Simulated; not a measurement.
# ZrK2B2O6, r2SCAN: a self-consistent calculation at fixed positions

Program: an electronic-structure code (development build), plane waves with its own PAW datasets. The cell is a slab in vacuum. It was generated, and needn't be a real material.

## Input

Lengths are in Å, energies in eV and positions fractional. Keys for the starting density, mixing and convergence are left out.

```yaml
crystal:
  lattice:
    - [5.502137, 0.0, 0.0]
    - [2.870582, 4.701304, 0.0]
    - [0.0, 0.0, 21.36926279]
  atoms:
    - { symbol: Zr, position: [0.877635, 0.784974, 0.50199759] }
    - { symbol: K, position: [0.177669, 0.161822, 0.39776758] }
    - { symbol: K, position: [0.530549, 0.410131, 0.60223242] }
    - { symbol: B, position: [0.174552, 0.110681, 0.55897136] }
    - { symbol: B, position: [0.49618, 0.501424, 0.44168308] }
    - { symbol: O, position: [0.028916, 0.971453, 0.56279596] }
    - { symbol: O, position: [0.484055, 0.983504, 0.55964097] }
    - { symbol: O, position: [0.03037, 0.427775, 0.56355177] }
    - { symbol: O, position: [0.211452, 0.625802, 0.438315] }
    - { symbol: O, position: [0.653503, 0.657796, 0.44583307] }
    - { symbol: O, position: [0.658233, 0.17152, 0.4461791] }
kpoints:
  mp_grid: { grid: [4, 4, 1], shift: [0.5, 0.5, 0.0] }
magnetization:
  spin_polarized: false
scf:
  occupations: { method: fermi_dirac }
  lower_state_search: "off"
hamiltonian:
  pseudopotentials: { kind: paw }
  xc: r2scan
efield:
  axis: 3
  dipole_correction: true
basis:
  ecutwfc: 500
```

## Result

- Free energy: -11017.6891 eV per cell, -1001.6081 eV per atom (its zero depends on the PAW datasets)
- Energy extrapolated to zero smearing: -11017.6891 eV per cell
- Valence electrons: 72
- k-points at the start of the run: 8
- Spin: not polarised

Electrons near each atom are the smooth valence density's integral over a sphere (radii in Å: Zr 1.40, K 1.40, B 1.15, O 0.95). The spheres may overlap, only waves up to 11 Å⁻¹ are summed, and the values aren't ionic charges.

| Atom | Electrons |
|---|---|
| Zr 1 | 10.09 |
| K 2 | 7.82 |
| K 3 | 7.84 |
| B 4 | 4.54 |
| B 5 | 4.35 |
| O 6 | 5.92 |
| O 7 | 5.80 |
| O 8 | 5.79 |
| O 9 | 5.94 |
| O 10 | 5.80 |
| O 11 | 5.74 |

Long-wave Fourier components of the smooth valence density, as its integral over the cell times exp(-iG·r), in electrons:

| h k l | d, Å | Re | Im |
|---|---|---|---|
| 0 0 1 | 21.369 | -64.9 | 0.76 |
| 0 0 2 | 10.685 | 46.3 | -1.23 |
| 0 0 3 | 7.123 | -22.2 | 1.22 |
| 0 0 4 | 5.342 | -0.17 | -0.69 |
| 1 1 0 | 4.801 | -2.12 | 4.01 |
| 0 1 0 | 4.701 | 0.95 | 0.42 |
| 1 0 0 | 4.696 | 1.78 | 0.66 |
| 1 1 1 | 4.684 | 0.96 | -2.79 |
| 1 1 -1 | 4.684 | 4.19 | -6.35 |
| 0 1 1 | 4.591 | -0.49 | -2.67 |
| 0 1 -1 | 4.591 | -2.10 | -1.53 |
| 1 0 1 | 4.587 | -4.12 | -2.69 |
| 1 0 -1 | 4.587 | -0.51 | -0.81 |
| 1 1 2 | 4.379 | -1.97 | 4.21 |

This state isn't known to be the ground state.
